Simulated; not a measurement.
# Ru4La2, r2SCAN: a self-consistent calculation at fixed positions

Program: an electronic-structure code (development build), plane waves with its own PAW datasets. The cell matches entry 1539030 of the Crystallography Open Database, at 1.034 times its volume per atom.

## Input

Lengths are in Å, energies in eV and positions fractional. Keys for the starting density, mixing and convergence are left out.

```yaml
crystal:
  lattice:
    - [0.0, 3.89551288, 3.89551288]
    - [3.89551288, 0.0, 3.89551288]
    - [3.89551288, 3.89551288, 0.0]
  atoms:
    - { symbol: Ru, position: [0.625, 0.625, 0.625] }
    - { symbol: Ru, position: [0.125, 0.625, 0.625] }
    - { symbol: Ru, position: [0.625, 0.625, 0.125] }
    - { symbol: Ru, position: [0.625, 0.125, 0.625] }
    - { symbol: La, position: [0.0, 0.0, 0.0] }
    - { symbol: La, position: [0.25, 0.25, 0.25] }
kpoints:
  mp_grid: { grid: [4, 4, 4], shift: [0.0, 0.0, 0.0] }
magnetization:
  spin_polarized: false
scf:
  occupations: { method: gaussian, width: 0.0422 }
  lower_state_search: "off"
hamiltonian:
  pseudopotentials: { kind: paw }
  xc: r2scan
basis:
  ecutwfc: 500
```

## Result

- Free energy: -36092.5509 eV per cell, -6015.4251 eV per atom (its zero depends on the PAW datasets)
- Energy extrapolated to zero smearing: -36092.5433 eV per cell
- Valence electrons: 86
- k-points at the start of the run: 8
- Spin: not polarised

Electrons near each atom are the smooth valence density's integral over a sphere (radii in Å: Ru 1.40, La 1.40). The spheres may overlap, only waves up to 11 Å⁻¹ are summed, and the values aren't ionic charges.

| Atom | Electrons |
|---|---|
| Ru 1 | 15.14 |
| Ru 2 | 15.14 |
| Ru 3 | 15.14 |
| Ru 4 | 15.14 |
| La 5 | 8.33 |
| La 6 | 8.33 |

Long-wave Fourier components of the smooth valence density, as its integral over the cell times exp(-iG·r), in electrons:

| h k l | d, Å | Re | Im |
|---|---|---|---|
| 0 0 1 | 4.498 | -11.2 | 11.2 |
| 0 1 0 | 4.498 | -11.2 | 11.2 |
| 1 0 0 | 4.498 | -11.2 | 11.2 |
| 1 1 1 | 4.498 | -11.2 | -11.2 |
| 0 1 -1 | 2.755 | 6.59 | 0.00 |
| 1 0 -1 | 2.755 | 6.59 | 0.00 |
| 1 1 2 | 2.755 | 6.59 | 0.00 |
| 1 2 1 | 2.755 | 6.59 | 0.00 |
| 1 -1 0 | 2.755 | 6.59 | 0.00 |
| 2 1 1 | 2.755 | 6.59 | 0.00 |
| 0 1 2 | 2.349 | 12.8 | 12.8 |
| 0 2 1 | 2.349 | 12.8 | 12.8 |
| 1 0 2 | 2.349 | 12.8 | 12.8 |
| 1 1 -1 | 2.349 | 12.8 | -12.8 |

This state isn't known to be the ground state.
